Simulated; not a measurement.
# H2Y2Cs, PBE: a self-consistent calculation at fixed positions

Program: an electronic-structure code (development build), plane waves with its own PAW datasets. The cell is a known structure type with other elements put in, at an estimated volume. It was generated, and needn't be a real material.

## Input

Lengths are in Å, energies in eV and positions fractional. Keys for the starting density, mixing and convergence are left out.

```yaml
crystal:
  lattice:
    - [2.066683, 3.579597, 0.0]
    - [-2.066683, 3.579597, 0.0]
    - [0.0, 0.0, 6.781112]
  atoms:
    - { symbol: H, position: [0.3333, 0.3334, 0.607] }
    - { symbol: H, position: [0.6667, 0.6666, 0.393] }
    - { symbol: "Y", position: [0.3333, 0.3334, 0.2265] }
    - { symbol: "Y", position: [0.6667, 0.6666, 0.7735] }
    - { symbol: Cs, position: [0.0, 0.0, 0.0] }
kpoints:
  mp_grid: { grid: [5, 5, 3], shift: [0.0, 0.0, 0.5] }
magnetization:
  spin_polarized: false
scf:
  occupations: { method: fermi_dirac, width: 0.029 }
  lower_state_search: "off"
hamiltonian:
  pseudopotentials: { kind: paw }
  xc: pbe
basis:
  ecutwfc: 420
```

## Result

- Free energy: -13394.9820 eV per cell, -2678.9964 eV per atom (its zero depends on the PAW datasets)
- Energy extrapolated to zero smearing: -13394.9770 eV per cell
- Valence electrons: 33
- k-points at the start of the run: 24
- Spin: not polarised

Electrons near each atom are the smooth valence density's integral over a sphere (radii in Å: H 0.66, Y 1.40, Cs 1.40). The spheres may overlap, only waves up to 11 Å⁻¹ are summed, and the values aren't ionic charges.

| Atom | Electrons |
|---|---|
| H 1 | 0.57 |
| H 2 | 0.57 |
| Y 3 | 9.06 |
| Y 4 | 9.06 |
| Cs 5 | 7.12 |

Long-wave Fourier components of the smooth valence density, as its integral over the cell times exp(-iG·r), in electrons:

| h k l | d, Å | Re | Im |
|---|---|---|---|
| 0 0 1 | 6.781 | 8.32 | 0.00 |
| 0 1 0 | 3.580 | -3.22 | 0.00 |
| 1 0 0 | 3.580 | -3.21 | 0.00 |
| 1 1 0 | 3.580 | -3.21 | 0.00 |
| 0 0 2 | 3.391 | -7.24 | 0.00 |
| 0 1 1 | 3.166 | -5.86 | 0.00 |
| 0 1 -1 | 3.166 | 11.5 | 0.00 |
| 1 0 1 | 3.166 | -5.87 | 0.00 |
| 1 0 -1 | 3.166 | 11.5 | 0.00 |
| 1 1 1 | 3.166 | 11.5 | 0.00 |
| 1 1 -1 | 3.166 | -5.87 | 0.00 |
| 0 1 2 | 2.462 | 2.38 | 0.00 |
| 0 1 -2 | 2.462 | 8.50 | 0.00 |
| 1 0 2 | 2.462 | 2.38 | 0.00 |

This state isn't known to be the ground state.
